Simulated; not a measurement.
# Ni4Si2O8, PBE +U: a self-consistent calculation at fixed positions

Program: an electronic-structure code (development build), plane waves with its own PAW datasets. The cell matches entry 9005821 of the Crystallography Open Database, at 1.047 times its volume per atom.

## Input

Lengths are in Å, energies in eV and positions fractional. Keys for the starting density, mixing and convergence are left out.

```yaml
crystal:
  lattice:
    - [0.0, 4.10836293, 4.10836293]
    - [4.10836293, 0.0, 4.10836293]
    - [4.10836293, 4.10836293, 0.0]
  atoms:
    - { symbol: Ni, position: [0.625, 0.625, 0.625] }
    - { symbol: Ni, position: [0.125, 0.625, 0.625] }
    - { symbol: Ni, position: [0.625, 0.625, 0.125] }
    - { symbol: Ni, position: [0.625, 0.125, 0.625] }
    - { symbol: Si, position: [0.0, 0.0, 0.0] }
    - { symbol: Si, position: [0.25, 0.25, 0.25] }
    - { symbol: O, position: [0.3685, 0.3685, 0.3685] }
    - { symbol: O, position: [0.3555, 0.8815, 0.8815] }
    - { symbol: O, position: [0.3685, 0.3685, 0.8945] }
    - { symbol: O, position: [0.8815, 0.3555, 0.8815] }
    - { symbol: O, position: [0.8945, 0.3685, 0.3685] }
    - { symbol: O, position: [0.8815, 0.8815, 0.8815] }
    - { symbol: O, position: [0.3685, 0.8945, 0.3685] }
    - { symbol: O, position: [0.8815, 0.8815, 0.3555] }
kpoints:
  mp_grid: { grid: [4, 4, 4], shift: [0.0, 0.0, 0.0] }
magnetization:
  spin_polarized: true
scf:
  occupations: { method: fermi_dirac }
hamiltonian:
  pseudopotentials: { kind: paw }
  xc: pbe
  hubbard:
    projectors: all-electron-ortho-atomic
    sites: [{ species: Ni, l: d, u_eff: 6.11 }]
basis:
  ecutwfc: 420
```

## Result

- Free energy: -29167.2406 eV per cell, -2083.3743 eV per atom (its zero depends on the PAW datasets)
- Energy extrapolated to zero smearing: -29167.2406 eV per cell
- Valence electrons: 128
- k-points at the start of the run: 8
- Spin: collinear
- Total spin moment of the cell: about 8.0 μB

Electrons near each atom are the smooth valence density's integral over a sphere (radii in Å: Ni 1.38, Si 1.40, O 0.95). The spheres may overlap, only waves up to 11 Å⁻¹ are summed, and the values aren't ionic charges. The spin moments are the program's own, from other spheres that don't overlap.

| Atom | Electrons | Spin moment, μB |
|---|---|---|
| Ni 1 | 17.44 | 1.72 |
| Ni 2 | 17.44 | 1.72 |
| Ni 3 | 17.44 | 1.72 |
| Ni 4 | 17.44 | 1.72 |
| Si 5 | 6.26 | 0.01 |
| Si 6 | 6.26 | 0.01 |
| O 7 | 5.80 | 0.09 |
| O 8 | 5.80 | 0.09 |
| O 9 | 5.80 | 0.09 |
| O 10 | 5.80 | 0.09 |
| O 11 | 5.80 | 0.09 |
| O 12 | 5.80 | 0.09 |
| O 13 | 5.80 | 0.09 |
| O 14 | 5.80 | 0.09 |

Long-wave Fourier components of the smooth valence density, as its integral over the cell times exp(-iG·r), in electrons:

| h k l | d, Å | Re | Im |
|---|---|---|---|
| 0 0 1 | 4.744 | -18.1 | 18.1 |
| 0 1 0 | 4.744 | -18.1 | 18.1 |
| 1 0 0 | 4.744 | -18.1 | 18.1 |
| 1 1 1 | 4.744 | -18.1 | -18.1 |
| 0 1 -1 | 2.905 | 1.75 | 0.00 |
| 1 0 -1 | 2.905 | 1.75 | 0.00 |
| 1 1 2 | 2.905 | 1.75 | 0.00 |
| 1 2 1 | 2.905 | 1.75 | 0.00 |
| 1 -1 0 | 2.905 | 1.75 | 0.00 |
| 2 1 1 | 2.905 | 1.75 | 0.00 |
| 1 1 -1 | 2.477 | 18.1 | -18.1 |
| 1 2 0 | 2.477 | 18.1 | 18.1 |
| 2 1 0 | 2.477 | 18.1 | 18.1 |
| 2 2 1 | 2.477 | 18.1 | -18.1 |

This state isn't known to be the ground state.
